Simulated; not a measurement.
# La2O6Mn2, PBE +U: a self-consistent calculation at fixed positions

Program: an electronic-structure code (development build), plane waves with its own PAW datasets. The cell matches entry 1542145 of the Crystallography Open Database, at 1.047 times its volume per atom.

## Input

Lengths are in Å, energies in eV and positions fractional. Keys for the starting density, mixing and convergence are left out.

```yaml
crystal:
  lattice:
    - [3.94019903, 3.94019903, 0.0]
    - [0.0, 3.94019903, 3.94019903]
    - [3.94019903, 0.0, 3.94019903]
  atoms:
    - { symbol: La, position: [0.0, 0.0, 0.0] }
    - { symbol: La, position: [0.5, 0.5, 0.5] }
    - { symbol: O, position: [0.0, 0.5, 0.5] }
    - { symbol: O, position: [0.5, 0.0, 0.0] }
    - { symbol: O, position: [0.0, 0.5, 0.0] }
    - { symbol: O, position: [0.5, 0.0, 0.5] }
    - { symbol: O, position: [0.0, 0.0, 0.5] }
    - { symbol: O, position: [0.5, 0.5, 0.0] }
    - { symbol: Mn, position: [0.25, 0.25, 0.25], spin: 4.5 }
    - { symbol: Mn, position: [0.75, 0.75, 0.75], spin: 4.5 }
kpoints:
  mp_grid: { grid: [4, 4, 4], shift: [0.0, 0.0, 0.0] }
magnetization:
  spin_polarized: true
scf:
  occupations: { method: fermi_dirac }
  lower_state_search: "off"
hamiltonian:
  pseudopotentials: { kind: paw }
  xc: pbe
  hubbard:
    projectors: all-electron-ortho-atomic
    sites: [{ species: Mn, l: d, u_eff: 6.87 }]
basis:
  ecutwfc: 420
```

## Result

- Free energy: -23707.1867 eV per cell, -2370.7187 eV per atom (its zero depends on the PAW datasets)
- Energy extrapolated to zero smearing: -23707.1579 eV per cell
- Valence electrons: 88
- k-points at the start of the run: 8
- Spin: collinear
- Total spin moment of the cell: about 8.0 μB

Electrons near each atom are the smooth valence density's integral over a sphere (radii in Å: La 1.40, O 0.95, Mn 1.40). The spheres may overlap, only waves up to 11 Å⁻¹ are summed, and the values aren't ionic charges. The spin moments are the program's own, from other spheres that don't overlap.

| Atom | Electrons | Spin moment, μB |
|---|---|---|
| La 1 | 8.06 | 0.02 |
| La 2 | 8.06 | 0.02 |
| O 3 | 5.70 | -0.09 |
| O 4 | 5.70 | -0.09 |
| O 5 | 5.70 | -0.09 |
| O 6 | 5.70 | -0.09 |
| O 7 | 5.70 | -0.09 |
| O 8 | 5.70 | -0.09 |
| Mn 9 | 15.24 | 3.64 |
| Mn 10 | 15.24 | 3.64 |

Long-wave Fourier components of the smooth valence density, as its integral over the cell times exp(-iG·r), in electrons:

| h k l | d, Å | Re | Im |
|---|---|---|---|
| 0 1 1 | 3.940 | -22.2 | 0.00 |
| 1 0 1 | 3.940 | -22.2 | 0.00 |
| 1 1 0 | 3.940 | -22.2 | 0.00 |
| 0 1 -1 | 2.786 | 18.0 | 0.00 |
| 1 0 -1 | 2.786 | 18.0 | 0.00 |
| 1 1 2 | 2.786 | 18.0 | 0.00 |
| 1 2 1 | 2.786 | 18.0 | 0.00 |
| 1 -1 0 | 2.786 | 18.0 | 0.00 |
| 2 1 1 | 2.786 | 18.0 | 0.00 |
| 0 0 2 | 2.275 | 8.90 | 0.00 |
| 0 2 0 | 2.275 | 8.90 | 0.00 |
| 2 0 0 | 2.275 | 8.90 | 0.00 |
| 2 2 2 | 2.275 | 8.90 | 0.00 |
| 0 2 2 | 1.970 | 35.2 | 0.00 |

This state isn't known to be the ground state.
